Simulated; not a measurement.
# Pd6Re4As2, a composed functional: a self-consistent calculation at fixed positions

Program: an electronic-structure code (development build), plane waves with its own PAW datasets. The cell is a known structure type with other elements put in, then strained and with its atoms displaced. It was generated, and needn't be a real material.

## Input

Lengths are in Å, energies in eV and positions fractional. Keys for the starting density, mixing and convergence are left out.

```yaml
crystal:
  lattice:
    - [5.337115, 3.074733, -0.008095]
    - [5.328588, -3.059997, -0.025712]
    - [0.016559, -0.014913, -5.215727]
  atoms:
    - { symbol: Pd, position: [0.952551, 0.055031, 0.978752] }
    - { symbol: Pd, position: [0.053716, 0.952142, 0.500208] }
    - { symbol: Re, position: [0.651647, 0.985136, 0.683436] }
    - { symbol: Re, position: [0.337399, 0.009432, 0.192631] }
    - { symbol: Re, position: [0.02207, 0.344734, 0.688673] }
    - { symbol: Re, position: [0.980564, 0.661309, 0.185346] }
    - { symbol: As, position: [0.291858, 0.702508, 0.790903] }
    - { symbol: As, position: [0.706877, 0.27673, 0.300154] }
    - { symbol: Pd, position: [0.426843, 0.316787, 0.007125] }
    - { symbol: Pd, position: [0.577946, 0.668057, 0.502193] }
    - { symbol: Pd, position: [0.666805, 0.584734, 0.000689] }
    - { symbol: Pd, position: [0.326922, 0.42194, 0.518124] }
kpoints:
  mp_grid: { grid: [4, 4, 4], shift: [0.5, 0.0, 0.5] }
magnetization:
  spin_polarized: false
scf:
  occupations: { method: gaussian, width: 0.0211 }
  lower_state_search: "off"
hamiltonian:
  pseudopotentials: { kind: paw }
  xc: { exchange: r2scan, correlation: pbesol }
basis:
  ecutwfc: 500
```

## Result

- Free energy: -95261.8216 eV per cell, -7938.4851 eV per atom (its zero depends on the PAW datasets)
- Energy extrapolated to zero smearing: -95261.8198 eV per cell
- Valence electrons: 198
- k-points at the start of the run: 32
- Spin: not polarised

Electrons near each atom are the smooth valence density's integral over a sphere (radii in Å: Pd 1.40, Re 1.40, As 1.40). The spheres may overlap, only waves up to 11 Å⁻¹ are summed, and the values aren't ionic charges.

| Atom | Electrons |
|---|---|
| Pd 1 | 18.21 |
| Pd 2 | 18.31 |
| Re 3 | 13.76 |
| Re 4 | 13.78 |
| Re 5 | 13.79 |
| Re 6 | 13.66 |
| As 7 | 15.62 |
| As 8 | 15.30 |
| Pd 9 | 18.17 |
| Pd 10 | 18.18 |
| Pd 11 | 18.11 |
| Pd 12 | 18.30 |

Long-wave Fourier components of the smooth valence density, as its integral over the cell times exp(-iG·r), in electrons:

| h k l | d, Å | Re | Im |
|---|---|---|---|
| 1 1 0 | 5.333 | 25.4 | 0.13 |
| 1 0 0 | 5.324 | -9.12 | -1.14 |
| 0 1 0 | 5.311 | -6.50 | -0.47 |
| 0 0 1 | 5.216 | -1.18 | 3.32 |
| 1 1 1 | 3.741 | -1.56 | 0.57 |
| 0 1 1 | 3.737 | -6.15 | -8.68 |
| 1 0 -1 | 3.729 | -8.19 | 6.96 |
| 1 0 1 | 3.722 | 8.74 | 9.16 |
| 1 1 -1 | 3.717 | -0.41 | -1.46 |
| 0 1 -1 | 3.706 | 6.66 | -5.79 |
| 2 1 0 | 3.080 | 30.4 | -1.29 |
| 1 2 0 | 3.072 | 35.2 | -1.11 |
| 1 -1 0 | 3.067 | 24.8 | 0.55 |
| 2 2 0 | 2.666 | -8.60 | -0.75 |

This state isn't known to be the ground state.
